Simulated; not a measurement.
# Cs2Y2Zn2Te6, a composed functional: a self-consistent calculation at fixed positions

Program: an electronic-structure code (development build), plane waves with its own PAW datasets. The cell is strained, with displaced atoms. It was generated, and needn't be a real material.

## Input

Lengths are in Å, energies in eV and positions fractional. Keys for the starting density, mixing and convergence are left out.

```yaml
crystal:
  lattice:
    - [4.326827, -0.002547, -0.016697]
    - [2.168265, -8.218895, 0.025771]
    - [0.044196, 0.047409, -11.456584]
  atoms:
    - { symbol: Cs, position: [0.75214, 0.510496, 0.767289] }
    - { symbol: Cs, position: [0.245389, 0.468505, 0.254868] }
    - { symbol: "Y", position: [0.004009, 0.965107, 0.983775] }
    - { symbol: "Y", position: [0.982504, 0.991499, 0.507285] }
    - { symbol: Zn, position: [0.480355, 0.073582, 0.75559] }
    - { symbol: Zn, position: [0.55562, 0.881649, 0.250365] }
    - { symbol: Te, position: [0.400459, 0.218465, 0.92917] }
    - { symbol: Te, position: [0.617505, 0.79628, 0.424207] }
    - { symbol: Te, position: [0.643829, 0.726742, 0.063901] }
    - { symbol: Te, position: [0.406808, 0.231633, 0.547079] }
    - { symbol: Te, position: [0.1205, 0.885353, 0.77217] }
    - { symbol: Te, position: [0.959836, 0.122117, 0.239872] }
kpoints:
  mp_grid: { grid: [4, 3, 2], shift: [0.0, 0.0, 0.5] }
magnetization:
  spin_polarized: false
scf:
  occupations: { method: methfessel_paxton, width: 0.0237 }
  lower_state_search: "off"
hamiltonian:
  pseudopotentials: { kind: paw }
  xc: { exchange: { slater: 0.19, rpw86: 0.81 }, correlation: pbe }
basis:
  ecutwfc: 420
```

## Result

- Free energy: -67589.6370 eV per cell, -5632.4698 eV per atom (its zero depends on the PAW datasets)
- Energy extrapolated to zero smearing: -67589.6370 eV per cell
- Valence electrons: 160
- k-points at the start of the run: 12
- Spin: not polarised

Electrons near each atom are the smooth valence density's integral over a sphere (radii in Å: Cs 1.40, Y 1.40, Zn 1.40, Te 1.40). The spheres may overlap, only waves up to 11 Å⁻¹ are summed, and the values aren't ionic charges.

| Atom | Electrons |
|---|---|
| Cs 1 | 6.67 |
| Cs 2 | 6.68 |
| Y 3 | 9.01 |
| Y 4 | 8.95 |
| Zn 5 | 11.55 |
| Zn 6 | 11.72 |
| Te 7 | 14.32 |
| Te 8 | 14.57 |
| Te 9 | 14.27 |
| Te 10 | 14.22 |
| Te 11 | 14.42 |
| Te 12 | 14.17 |

Long-wave Fourier components of the smooth valence density, as its integral over the cell times exp(-iG·r), in electrons:

| h k l | d, Å | Re | Im |
|---|---|---|---|
| 0 0 1 | 11.456 | 3.77 | -0.69 |
| 0 1 0 | 8.217 | 51.0 | 3.22 |
| 0 1 -1 | 6.704 | -15.9 | -0.07 |
| 0 1 1 | 6.651 | 10.1 | 7.73 |
| 0 0 2 | 5.728 | -6.23 | 9.80 |
| 0 1 -2 | 4.718 | -3.66 | -8.25 |
| 0 1 2 | 4.681 | -7.11 | 5.55 |
| 1 1 0 | 4.185 | -18.3 | -1.99 |
| 1 0 0 | 4.183 | -20.1 | 1.40 |
| 0 2 0 | 4.109 | -12.6 | 2.48 |
| 1 0 1 | 3.941 | 21.3 | -2.41 |
| 1 1 1 | 3.938 | -12.4 | 0.17 |
| 1 1 -1 | 3.925 | 18.1 | -9.17 |
| 1 0 -1 | 3.917 | -14.5 | 2.74 |

This state isn't known to be the ground state.
